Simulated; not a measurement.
# NaN3, r2SCAN: a self-consistent calculation at fixed positions

Program: an electronic-structure code (development build), plane waves with its own PAW datasets. The cell is a slab in vacuum. It was generated, and needn't be a real material.

## Input

Lengths are in Å, energies in eV and positions fractional. Keys for the starting density, mixing and convergence are left out.

```yaml
crystal:
  lattice:
    - [3.682249, 0.0, 0.0]
    - [0.440942, 5.506197, 0.0]
    - [0.0, 0.0, 14.16518]
  atoms:
    - { symbol: Na, position: [0.558288, 0.817078, 0.193319] }
    - { symbol: "N", position: [0.054927, 0.312705, 0.19241] }
    - { symbol: "N", position: [0.055105, 0.117048, 0.163385] }
    - { symbol: "N", position: [0.542495, 0.734049, 0.016744] }
kpoints:
  mp_grid: { grid: [5, 3, 1], shift: [0.0, 0.5, 0.0] }
magnetization:
  spin_polarized: false
scf:
  occupations: { method: gaussian, width: 0.0446 }
  lower_state_search: "off"
hamiltonian:
  pseudopotentials: { kind: paw }
  xc: r2scan
basis:
  ecutwfc: 500
```

## Result

- Free energy: -2635.8413 eV per cell, -658.9603 eV per atom (its zero depends on the PAW datasets)
- Energy extrapolated to zero smearing: -2635.8361 eV per cell
- Valence electrons: 24
- k-points at the start of the run: 8
- Spin: not polarised

Electrons near each atom are the smooth valence density's integral over a sphere (radii in Å: Na 1.40, N 1.02). The spheres may overlap, only waves up to 11 Å⁻¹ are summed, and the values aren't ionic charges.

| Atom | Electrons |
|---|---|
| Na 1 | 8.20 |
| N 2 | 5.36 |
| N 3 | 5.39 |
| N 4 | 4.12 |

Long-wave Fourier components of the smooth valence density, as its integral over the cell times exp(-iG·r), in electrons:

| h k l | d, Å | Re | Im |
|---|---|---|---|
| 0 0 1 | 14.165 | 12.5 | -17.3 |
| 0 0 2 | 7.083 | -7.01 | -13.6 |
| 0 1 0 | 5.506 | 4.27 | 4.69 |
| 0 1 1 | 5.132 | 2.64 | -0.03 |
| 0 1 -1 | 5.132 | 0.85 | 8.11 |
| 0 0 3 | 4.722 | -10.6 | 3.98 |
| 0 1 2 | 4.347 | -2.31 | -0.61 |
| 0 1 -2 | 4.347 | -3.49 | 6.58 |
| 1 0 0 | 3.671 | -3.33 | 1.03 |
| 0 1 3 | 3.584 | -4.78 | 3.72 |
| 0 1 -3 | 3.584 | -4.04 | 2.52 |
| 1 0 1 | 3.553 | -2.70 | 1.17 |
| 1 0 -1 | 3.553 | -3.18 | 0.42 |
| 0 0 4 | 3.541 | 2.64 | 12.2 |

This state isn't known to be the ground state.
